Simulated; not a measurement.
# Pt6S7SeCs4, r2SCAN: a self-consistent calculation at fixed positions

Program: an electronic-structure code (development build), plane waves with its own PAW datasets. The cell is a crystal's, with a point defect. It was generated, and needn't be a real material.

## Input

Lengths are in Å, energies in eV and positions fractional. Keys for the starting density, mixing and convergence are left out.

```yaml
crystal:
  lattice:
    - [-0.032184, -6.899726, 3.252459]
    - [5.322476, 0.025132, 3.251251]
    - [-5.336989, 6.909612, 6.580657]
  atoms:
    - { symbol: Pt, position: [0.969585, 0.998334, 0.97601] }
    - { symbol: Pt, position: [0.477713, 0.547341, 0.492047] }
    - { symbol: S, position: [0.26276, 0.782343, 0.458416] }
    - { symbol: S, position: [0.74203, 0.304666, 0.985333] }
    - { symbol: Se, position: [0.251588, 0.705046, 0.03805] }
    - { symbol: S, position: [0.739525, 0.201709, 0.505] }
    - { symbol: S, position: [0.069066, 0.183036, 0.873471] }
    - { symbol: S, position: [0.572547, 0.710524, 0.356006] }
    - { symbol: S, position: [0.436117, 0.312731, 0.654859] }
    - { symbol: S, position: [0.88796, 0.794647, 0.120016] }
    - { symbol: Pt, position: [0.997002, 0.498921, 0.992654] }
    - { symbol: Pt, position: [0.486131, 0.015408, 0.497428] }
    - { symbol: Pt, position: [0.233579, 0.768297, 0.283016] }
    - { symbol: Pt, position: [0.74524, 0.266895, 0.728949] }
    - { symbol: Cs, position: [0.494226, 0.142788, 0.158668] }
    - { symbol: Cs, position: [0.995107, 0.672304, 0.685776] }
    - { symbol: Cs, position: [0.015131, 0.355334, 0.340053] }
    - { symbol: Cs, position: [0.516173, 0.84992, 0.826376] }
kpoints:
  mp_grid: { grid: [3, 3, 2], shift: [0.5, 0.5, 0.5] }
magnetization:
  spin_polarized: false
scf:
  occupations: { method: fermi_dirac, width: 0.1083 }
  lower_state_search: "off"
hamiltonian:
  pseudopotentials: { kind: paw }
  xc: r2scan
basis:
  ecutwfc: 500
```

## Result

- Free energy: -109792.4368 eV per cell, -6099.5798 eV per atom (its zero depends on the PAW datasets)
- Energy extrapolated to zero smearing: -109792.4304 eV per cell
- Valence electrons: 202
- k-points at the start of the run: 9
- Spin: not polarised

Electrons near each atom are the smooth valence density's integral over a sphere (radii in Å: Pt 1.40, S 1.32, Se 1.40, Cs 1.40). The spheres may overlap, only waves up to 11 Å⁻¹ are summed, and the values aren't ionic charges.

| Atom | Electrons |
|---|---|
| Pt 1 | 17.46 |
| Pt 2 | 17.66 |
| S 3 | 7.33 |
| S 4 | 5.38 |
| Se 5 | 15.20 |
| S 6 | 5.36 |
| S 7 | 5.84 |
| S 8 | 5.53 |
| S 9 | 5.52 |
| S 10 | 5.40 |
| Pt 11 | 17.15 |
| Pt 12 | 17.08 |
| Pt 13 | 17.62 |
| Pt 14 | 17.08 |
| Cs 15 | 6.69 |
| Cs 16 | 6.69 |
| Cs 17 | 6.69 |
| Cs 18 | 6.69 |

Long-wave Fourier components of the smooth valence density, as its integral over the cell times exp(-iG·r), in electrons:

| h k l | d, Å | Re | Im |
|---|---|---|---|
| 0 0 1 | 10.377 | 5.60 | -0.54 |
| 1 0 0 | 7.107 | -0.80 | -8.31 |
| 1 0 -1 | 6.908 | 94.6 | -2.88 |
| 0 1 0 | 6.087 | -1.30 | 13.7 |
| 0 1 -1 | 5.334 | -28.6 | 5.07 |
| 0 0 2 | 5.189 | 41.3 | 7.13 |
| 1 0 1 | 5.183 | 28.3 | 2.01 |
| 0 1 1 | 5.171 | 32.3 | 4.59 |
| 1 1 0 | 5.143 | 37.9 | 2.51 |
| 1 1 -1 | 5.141 | 2.97 | 7.71 |
| 1 0 -2 | 4.958 | -6.63 | -14.6 |
| 1 -1 0 | 4.234 | -50.6 | 4.15 |
| 1 1 1 | 4.213 | 1.92 | 6.79 |
| 1 1 -2 | 4.210 | -27.7 | 0.83 |

This state isn't known to be the ground state.
